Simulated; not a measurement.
# RuHf, a composed functional: a self-consistent calculation at fixed positions

Program: an electronic-structure code (development build), plane waves with its own PAW datasets. The cell is strained, with displaced atoms. It was generated, and needn't be a real material.

## Input

Lengths are in Å, energies in eV and positions fractional. Keys for the starting density, mixing and convergence are left out.

```yaml
crystal:
  lattice:
    - [3.142117, -0.024668, 0.030308]
    - [-0.024668, 3.203433, -0.040678]
    - [0.030308, -0.040678, 3.286788]
  atoms:
    - { symbol: Ru, position: [0.462928, 0.490938, 0.566886], spin: 2.0 }
    - { symbol: Hf, position: [0.993982, 0.004433, 0.029653], spin: 0.0 }
kpoints:
  mp_grid: { grid: [4, 3, 3], shift: [0, 0, 0] }
magnetization:
  spin_polarized: true
scf:
  occupations: { method: fermi_dirac }
hamiltonian:
  pseudopotentials: { kind: paw }
  xc: { preset: r2scan0, exx: 0.318 }
basis:
  ecutwfc: 500
```

## Result

The hybrid ran on the mesh above. Its free energy and density were then corrected to a 6×6×6 mesh, by adding the change that an r2SCAN run showed between the two meshes.

- Free energy: -21618.3027 eV per cell, -10809.1514 eV per atom (its zero depends on the PAW datasets)
- Valence electrons: 42
- k-points at the start of the run: 19
- Spin: collinear
- Total spin moment of the cell: about -0.1 μB

Electrons near each atom are the smooth valence density's integral over a sphere (radii in Å: Ru 1.40, Hf 1.40). The spheres may overlap, only waves up to 11 Å⁻¹ are summed, and the values aren't ionic charges. The spin moments are the program's own, from other spheres that don't overlap.

| Atom | Electrons | Spin moment, μB |
|---|---|---|
| Ru 1 | 15.41 | 0.02 |
| Hf 2 | 24.11 | -0.03 |

Long-wave Fourier components of the smooth valence density, as its integral over the cell times exp(-iG·r), in electrons:

| h k l | d, Å | Re | Im |
|---|---|---|---|
| 0 0 1 | 3.286 | 8.46 | 0.91 |
| 0 1 0 | 3.202 | 7.82 | -1.10 |
| 1 0 0 | 3.141 | 8.05 | -1.68 |
| 0 1 -1 | 2.322 | 20.4 | 5.54 |
| 1 0 1 | 2.292 | 20.8 | -3.39 |
| 0 1 1 | 2.265 | 20.0 | -5.40 |
| 1 -1 0 | 2.260 | 20.6 | 2.12 |
| 1 0 -1 | 2.250 | 18.8 | 7.24 |
| 1 1 0 | 2.226 | 20.1 | 2.07 |
| 1 -1 1 | 1.889 | 6.29 | -0.13 |
| 1 1 -1 | 1.846 | 7.08 | -1.02 |
| 1 1 1 | 1.839 | 5.96 | -1.29 |
| 1 -1 -1 | 1.836 | 6.57 | 0.02 |
| 0 0 2 | 1.643 | 11.1 | -6.20 |

This state isn't known to be the ground state.
